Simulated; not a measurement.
# Cu2La2Se2O2, a composed functional: a self-consistent calculation at fixed positions

Program: an electronic-structure code (development build), plane waves with its own PAW datasets. The cell is a slab in vacuum. It was generated, and needn't be a real material.

## Input

Lengths are in Å, energies in eV and positions fractional. Keys for the starting density, mixing and convergence are left out.

```yaml
crystal:
  lattice:
    - [4.137374, 0.0, 0.0]
    - [-0.002899, 9.857254, 0.0]
    - [0.0, 0.0, 16.241899]
  atoms:
    - { symbol: Cu, position: [0.74776, 0.632916, 0.173447] }
    - { symbol: Cu, position: [0.24887, 0.537775, 0.058906] }
    - { symbol: La, position: [0.253986, 0.162225, 0.023395] }
    - { symbol: La, position: [0.767084, 0.017316, 0.202492] }
    - { symbol: Se, position: [0.252572, 0.770634, 0.135512] }
    - { symbol: Se, position: [0.753328, 0.402844, 0.097508] }
    - { symbol: O, position: [0.757641, 0.039999, 0.058053] }
    - { symbol: O, position: [0.252832, 0.134133, 0.173652] }
kpoints:
  mp_grid: { grid: [4, 2, 1], shift: [0.0, 0.5, 0.0] }
magnetization:
  spin_polarized: false
scf:
  occupations: { method: methfessel_paxton, width: 0.0904 }
  lower_state_search: "off"
hamiltonian:
  pseudopotentials: { kind: paw }
  xc: { exchange: { rpw86: 0.8, pbe: 0.2 }, correlation: vwn5 }
basis:
  ecutwfc: 420
```

## Result

- Free energy: -38319.8561 eV per cell, -4789.9820 eV per atom (its zero depends on the PAW datasets)
- Energy extrapolated to zero smearing: -38319.8551 eV per cell
- Valence electrons: 104
- k-points at the start of the run: 4
- Spin: not polarised

Electrons near each atom are the smooth valence density's integral over a sphere (radii in Å: Cu 1.40, La 1.40, Se 1.40, O 0.95). The spheres may overlap, only waves up to 11 Å⁻¹ are summed, and the values aren't ionic charges.

| Atom | Electrons |
|---|---|
| Cu 1 | 18.27 |
| Cu 2 | 18.28 |
| La 3 | 8.12 |
| La 4 | 8.17 |
| Se 5 | 15.03 |
| Se 6 | 15.04 |
| O 7 | 5.62 |
| O 8 | 5.63 |

Long-wave Fourier components of the smooth valence density, as the integral over the cell of the density times exp(-iG·r), in electrons:

| h k l | d, Å | Re | Im |
|---|---|---|---|
| 0 0 1 | 16.242 | 71.5 | -63.5 |
| 0 1 0 | 9.857 | -16.8 | 9.42 |
| 0 1 1 | 8.427 | -3.15 | 9.62 |
| 0 1 -1 | 8.427 | -29.6 | -6.32 |
| 0 0 2 | 8.121 | 8.40 | -73.5 |
| 0 1 2 | 6.268 | 2.01 | 4.00 |
| 0 1 -2 | 6.268 | -23.6 | -31.3 |
| 0 0 3 | 5.414 | -27.1 | -37.6 |
| 0 2 0 | 4.929 | 12.7 | -24.1 |
| 0 1 3 | 4.745 | 0.97 | 0.27 |
| 0 1 -3 | 4.745 | 2.92 | -42.3 |
| 0 2 1 | 4.716 | -4.24 | -17.2 |
| 0 2 -1 | 4.716 | 27.4 | -9.90 |
| 0 2 2 | 4.213 | -0.85 | -0.87 |

This state isn't known to be the ground state.
